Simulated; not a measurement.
# CaAu4Ge4, r2SCAN: a self-consistent calculation at fixed positions

Program: an electronic-structure code (development build), plane waves with its own PAW datasets. The cell is a crystal's, with a point defect. It was generated, and needn't be a real material.

## Input

Lengths are in Å, energies in eV and positions fractional. Keys for the starting density, mixing and convergence are left out.

```yaml
crystal:
  lattice:
    - [-2.140713, 6.567536, 4.99308]
    - [4.300728, 0.014004, -0.009835]
    - [2.168722, 2.169683, -4.955625]
  atoms:
    - { symbol: Ca, position: [0.519074, 0.064098, 0.496488] }
    - { symbol: Au, position: [0.401457, 0.263219, 0.851685] }
    - { symbol: Au, position: [0.884537, 0.243945, 0.401265] }
    - { symbol: Au, position: [0.126744, 0.770528, 0.622394] }
    - { symbol: Au, position: [0.651798, 0.778592, 0.186895] }
    - { symbol: Ge, position: [0.182434, 0.322243, 0.440865] }
    - { symbol: Ge, position: [0.761518, 0.375013, 0.960393] }
    - { symbol: Ge, position: [0.353331, 0.624088, 0.055644] }
    - { symbol: Ge, position: [0.82145, 0.523675, 0.613663] }
kpoints:
  mp_grid: { grid: [3, 5, 4], shift: [0.5, 0.5, 0.5] }
magnetization:
  spin_polarized: false
scf:
  occupations: { method: fermi_dirac, width: 0.0216 }
  lower_state_search: "off"
hamiltonian:
  pseudopotentials: { kind: paw }
  xc: r2scan
basis:
  ecutwfc: 500
```

## Result

- Free energy: -71685.5898 eV per cell, -7965.0655 eV per atom (its zero depends on the PAW datasets)
- Energy extrapolated to zero smearing: -71685.5854 eV per cell
- Valence electrons: 142
- k-points at the start of the run: 30
- Spin: not polarised

Electrons near each atom are the smooth valence density's integral over a sphere (radii in Å: Ca 1.40, Au 1.40, Ge 1.40). The spheres may overlap, only waves up to 11 Å⁻¹ are summed, and the values aren't ionic charges.

| Atom | Electrons |
|---|---|
| Ca 1 | 8.46 |
| Au 2 | 18.06 |
| Au 3 | 18.21 |
| Au 4 | 18.13 |
| Au 5 | 18.10 |
| Ge 6 | 13.40 |
| Ge 7 | 13.45 |
| Ge 8 | 13.19 |
| Ge 9 | 13.78 |

Long-wave Fourier components of the smooth valence density, as its integral over the cell times exp(-iG·r), in electrons:

| h k l | d, Å | Re | Im |
|---|---|---|---|
| 1 0 0 | 8.021 | -3.78 | 6.81 |
| 0 0 1 | 5.251 | -13.9 | 2.12 |
| 1 0 -1 | 4.960 | -51.2 | -0.63 |
| 2 0 0 | 4.011 | -20.2 | 10.9 |
| 1 0 1 | 3.985 | -18.5 | 5.75 |
| 1 -1 -1 | 3.952 | -31.8 | 10.5 |
| 0 1 0 | 3.939 | -21.4 | -11.3 |
| 0 1 1 | 3.797 | -3.63 | 1.68 |
| 1 -1 0 | 3.773 | -10.9 | -1.17 |
| 2 0 -1 | 3.625 | 2.46 | 12.4 |
| 1 1 0 | 3.339 | -3.34 | -7.39 |
| 2 -1 -1 | 3.338 | -4.68 | -3.82 |
| 1 1 1 | 3.075 | -3.13 | 8.47 |
| 2 -1 0 | 3.055 | -10.5 | -15.7 |

This state isn't known to be the ground state.
